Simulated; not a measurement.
# YBi, r2SCAN: a self-consistent calculation at fixed positions

Program: an electronic-structure code (development build), plane waves with its own PAW datasets. The cell is a known structure type with other elements put in, then strained and with its atoms displaced. It was generated, and needn't be a real material.

## Input

Lengths are in Å, energies in eV and positions fractional. Keys for the starting density, mixing and convergence are left out.

```yaml
crystal:
  lattice:
    - [3.805175, 0.037663, 0.025846]
    - [0.037663, 3.85663, 0.014175]
    - [0.025846, 0.014175, 3.875709]
  atoms:
    - { symbol: "Y", position: [0.532146, 0.601411, 0.471464] }
    - { symbol: Bi, position: [0.118031, 0.053245, 0.932279] }
kpoints:
  mp_grid: { grid: [5, 5, 5], shift: [0.5, 0.5, 0.5] }
magnetization:
  spin_polarized: false
scf:
  occupations: { method: methfessel_paxton, width: 0.0154 }
  lower_state_search: "off"
hamiltonian:
  pseudopotentials: { kind: paw }
  xc: r2scan
basis:
  ecutwfc: 500
```

## Result

- Free energy: -16272.0486 eV per cell, -8136.0243 eV per atom (its zero depends on the PAW datasets)
- Energy extrapolated to zero smearing: -16272.0486 eV per cell
- Valence electrons: 26
- k-points at the start of the run: 63
- Spin: not polarised

Electrons near each atom are the smooth valence density's integral over a sphere (radii in Å: Y 1.40, Bi 1.40). The spheres may overlap, only waves up to 11 Å⁻¹ are summed, and the values aren't ionic charges.

| Atom | Electrons |
|---|---|
| Y 1 | 8.84 |
| Bi 2 | 13.09 |

Long-wave Fourier components of the smooth valence density, as the integral over the cell of the density times exp(-iG·r), in electrons:

| h k l | d, Å | Re | Im |
|---|---|---|---|
| 0 0 1 | 3.875 | 2.61 | 3.00 |
| 0 1 0 | 3.856 | 4.17 | 0.69 |
| 1 0 0 | 3.804 | 0.88 | -5.46 |
| 0 1 1 | 2.743 | 11.3 | -1.43 |
| 1 1 0 | 2.735 | 6.50 | -9.73 |
| 1 0 1 | 2.733 | 11.4 | -2.31 |
| 0 1 -1 | 2.724 | 8.29 | -8.24 |
| 1 0 -1 | 2.697 | 6.98 | -8.08 |
| 1 -1 0 | 2.682 | 10.4 | -0.80 |
| 1 1 1 | 2.250 | 1.40 | -1.05 |
| 1 1 -1 | 2.219 | -1.45 | -2.16 |
| 1 -1 1 | 2.210 | 2.26 | -1.88 |
| 1 -1 -1 | 2.201 | 0.00 | -4.56 |
| 0 0 2 | 1.938 | 5.08 | 3.91 |

This state isn't known to be the ground state.
